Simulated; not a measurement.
# AgO2InSn, r2SCAN: a self-consistent calculation at fixed positions

Program: an electronic-structure code (development build), plane waves with its own PAW datasets. The cell is a crystal's, with a point defect. It was generated, and needn't be a real material.

## Input

Lengths are in Å, energies in eV and positions fractional. Keys for the starting density, mixing and convergence are left out.

```yaml
crystal:
  lattice:
    - [1.930367, 3.243894, -0.014385]
    - [-1.799542, 3.168362, -0.01558]
    - [-0.041314, -2.170641, 7.082702]
  atoms:
    - { symbol: Ag, position: [0.966117, 0.09814, 0.019234] }
    - { symbol: O, position: [0.104632, 0.060226, 0.340015] }
    - { symbol: O, position: [0.893763, 0.855053, 0.674646] }
    - { symbol: In, position: [0.450833, 0.479652, 0.479348] }
    - { symbol: Sn, position: [0.802795, 0.80223, 0.240579] }
kpoints:
  mp_grid: { grid: [6, 6, 3], shift: [0.0, 0.5, 0.0] }
magnetization:
  spin_polarized: false
scf:
  occupations: { method: fermi_dirac }
  lower_state_search: "off"
hamiltonian:
  pseudopotentials: { kind: paw }
  xc: r2scan
basis:
  ecutwfc: 500
```

## Result

- Free energy: -20383.8248 eV per cell, -4076.7650 eV per atom (its zero depends on the PAW datasets)
- Energy extrapolated to zero smearing: -20383.8115 eV per cell
- Valence electrons: 58
- k-points at the start of the run: 54
- Spin: not polarised

Electrons near each atom are the smooth valence density's integral over a sphere (radii in Å: Ag 1.40, O 0.95, In 1.40, Sn 1.40). The spheres may overlap, only waves up to 11 Å⁻¹ are summed, and the values aren't ionic charges.

| Atom | Electrons |
|---|---|
| Ag 1 | 18.12 |
| O 2 | 5.95 |
| O 3 | 5.45 |
| In 4 | 11.51 |
| Sn 5 | 13.28 |

Long-wave Fourier components of the smooth valence density, as its integral over the cell times exp(-iG·r), in electrons:

| h k l | d, Å | Re | Im |
|---|---|---|---|
| 0 0 1 | 7.072 | 1.03 | -15.6 |
| 0 0 2 | 3.536 | 7.62 | -1.94 |
| 1 0 0 | 3.240 | 15.5 | 8.62 |
| 1 1 -1 | 3.172 | 5.71 | -10.4 |
| 1 0 -1 | 3.138 | 13.4 | 8.88 |
| 0 1 0 | 3.130 | 12.6 | 1.29 |
| 1 1 0 | 3.059 | 14.3 | 3.90 |
| 0 1 -1 | 3.039 | 12.2 | -2.65 |
| 1 0 1 | 2.785 | 17.7 | 2.48 |
| 1 1 -2 | 2.754 | 16.4 | -8.91 |
| 0 1 1 | 2.712 | 14.8 | -9.68 |
| 1 0 -2 | 2.600 | -7.08 | -2.31 |
| 1 1 1 | 2.546 | 0.56 | -5.11 |
| 0 1 -2 | 2.545 | -5.94 | -12.0 |

This state isn't known to be the ground state.
